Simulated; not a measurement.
# Ge2CeAg2, PBE: a self-consistent calculation at fixed positions

Program: an electronic-structure code (development build), plane waves with its own PAW datasets. The cell matches entry 1509772 of the Crystallography Open Database, at 1.039 times its volume per atom.

## Input

Lengths are in Å, energies in eV and positions fractional. Keys for the starting density, mixing and convergence are left out.

```yaml
crystal:
  lattice:
    - [0.0, 4.355438, 0.0]
    - [4.355438, 0.0, 0.0]
    - [2.177719, 2.177719, -5.56078]
  atoms:
    - { symbol: Ge, position: [0.38, 0.38, 0.24] }
    - { symbol: Ge, position: [0.62, 0.62, 0.76] }
    - { symbol: Ce, position: [0.0, 0.0, 0.0] }
    - { symbol: Ag, position: [0.75, 0.25, 0.5] }
    - { symbol: Ag, position: [0.25, 0.75, 0.5] }
kpoints:
  mp_grid: { grid: [5, 5, 3], shift: [0.5, 0.5, 0.0] }
magnetization:
  spin_polarized: false
scf:
  occupations: { method: fermi_dirac }
  lower_state_search: "off"
hamiltonian:
  pseudopotentials: { kind: paw }
  xc: pbe
basis:
  ecutwfc: 420
```

## Result

- Free energy: -30348.5217 eV per cell, -6069.7043 eV per atom (its zero depends on the PAW datasets)
- Energy extrapolated to zero smearing: -30348.3820 eV per cell
- Valence electrons: 78
- k-points at the start of the run: 24
- Spin: not polarised

Electrons near each atom are the smooth valence density's integral over a sphere (radii in Å: Ge 1.40, Ce 1.40, Ag 1.40). The spheres may overlap, only waves up to 11 Å⁻¹ are summed, and the values aren't ionic charges.

| Atom | Electrons |
|---|---|
| Ge 1 | 13.04 |
| Ge 2 | 13.04 |
| Ce 3 | 9.20 |
| Ag 4 | 18.20 |
| Ag 5 | 18.20 |

Long-wave Fourier components of the smooth valence density, as its integral over the cell times exp(-iG·r), in electrons:

| h k l | d, Å | Re | Im |
|---|---|---|---|
| 0 0 1 | 5.561 | -23.0 | 0.00 |
| 0 1 0 | 4.056 | -9.55 | 0.00 |
| 0 1 1 | 4.056 | -9.54 | 0.00 |
| 1 0 0 | 4.056 | -9.55 | 0.00 |
| 1 0 1 | 4.056 | -9.54 | 0.00 |
| 1 1 1 | 3.080 | -1.46 | 0.00 |
| 1 -1 0 | 3.080 | -1.45 | 0.00 |
| 0 1 2 | 2.823 | 16.0 | 0.00 |
| 0 1 -1 | 2.823 | 16.0 | 0.00 |
| 1 0 2 | 2.823 | 16.0 | 0.00 |
| 1 0 -1 | 2.823 | 16.0 | 0.00 |
| 0 0 2 | 2.780 | 9.31 | 0.00 |
| 1 1 0 | 2.694 | 28.0 | 0.00 |
| 1 1 2 | 2.694 | 28.0 | 0.00 |

This state isn't known to be the ground state.
